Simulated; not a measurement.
# Bi2Li2F8, LDA: a self-consistent calculation at fixed positions

Program: an electronic-structure code (development build), plane waves with its own PAW datasets. The cell is disordered. It was generated, and needn't be a real material.

## Input

Lengths are in Å, energies in eV and positions fractional. Keys for the starting density, mixing and convergence are left out.

```yaml
crystal:
  lattice:
    - [6.0273, -0.279294, -0.405367]
    - [0.129621, 5.058352, -0.363411]
    - [-0.742777, 0.791429, 5.387854]
  atoms:
    - { symbol: Bi, position: [0.543817, 0.2235, 0.669493] }
    - { symbol: Bi, position: [0.904866, 0.280091, 0.321011] }
    - { symbol: Li, position: [0.320873, 0.142528, 0.12301] }
    - { symbol: Li, position: [0.68012, 0.78785, 0.082235] }
    - { symbol: F, position: [0.154053, 0.037527, 0.701755] }
    - { symbol: F, position: [0.93738, 0.076958, 0.905178] }
    - { symbol: F, position: [0.33268, 0.570444, 0.912479] }
    - { symbol: F, position: [0.220393, 0.547038, 0.570983] }
    - { symbol: F, position: [0.136908, 0.862931, 0.391123] }
    - { symbol: F, position: [0.729622, 0.740847, 0.605851] }
    - { symbol: F, position: [0.052044, 0.66007, 0.04563] }
    - { symbol: F, position: [0.339871, 0.621667, 0.256701] }
kpoints:
  mp_grid: { grid: [3, 4, 4], shift: [0.0, 0.0, 0.0] }
magnetization:
  spin_polarized: false
scf:
  occupations: { method: tetrahedron }
  lower_state_search: "off"
hamiltonian:
  pseudopotentials: { kind: paw }
  xc: lda
basis:
  ecutwfc: 420
```

## Result

- Free energy: -30913.0180 eV per cell, -2576.0848 eV per atom (its zero depends on the PAW datasets)
- Valence electrons: 92
- k-points at the start of the run: 26
- Spin: not polarised

Electrons near each atom are the smooth valence density's integral over a sphere (radii in Å: Bi 1.40, Li 1.40, F 0.96). The spheres may overlap, only waves up to 11 Å⁻¹ are summed, and the values aren't ionic charges.

| Atom | Electrons |
|---|---|
| Bi 1 | 12.50 |
| Bi 2 | 12.48 |
| Li 3 | 2.44 |
| Li 4 | 2.42 |
| F 5 | 6.57 |
| F 6 | 6.57 |
| F 7 | 6.52 |
| F 8 | 6.55 |
| F 9 | 6.56 |
| F 10 | 6.55 |
| F 11 | 6.54 |
| F 12 | 6.53 |

Long-wave Fourier components of the smooth valence density, as the integral over the cell of the density times exp(-iG·r), in electrons:

| h k l | d, Å | Re | Im |
|---|---|---|---|
| 1 0 0 | 5.916 | 10.4 | -11.1 |
| 0 0 1 | 5.364 | -8.06 | 4.69 |
| 0 1 0 | 5.061 | -2.58 | -0.48 |
| 1 0 -1 | 4.458 | 4.38 | 9.35 |
| 1 -1 0 | 3.848 | -3.16 | 5.90 |
| 1 1 0 | 3.843 | 19.1 | 9.38 |
| 0 1 1 | 3.813 | 3.98 | 12.1 |
| 1 0 1 | 3.619 | 1.70 | -11.6 |
| 0 1 -1 | 3.562 | -6.17 | -3.48 |
| 1 -1 -1 | 3.445 | -6.01 | -6.31 |
| 1 1 -1 | 3.254 | 11.2 | 8.16 |
| 1 1 1 | 3.009 | -8.03 | -0.82 |
| 2 0 0 | 2.958 | -2.56 | -0.54 |
| 1 -1 1 | 2.883 | 9.36 | 17.4 |

This state isn't known to be the ground state.
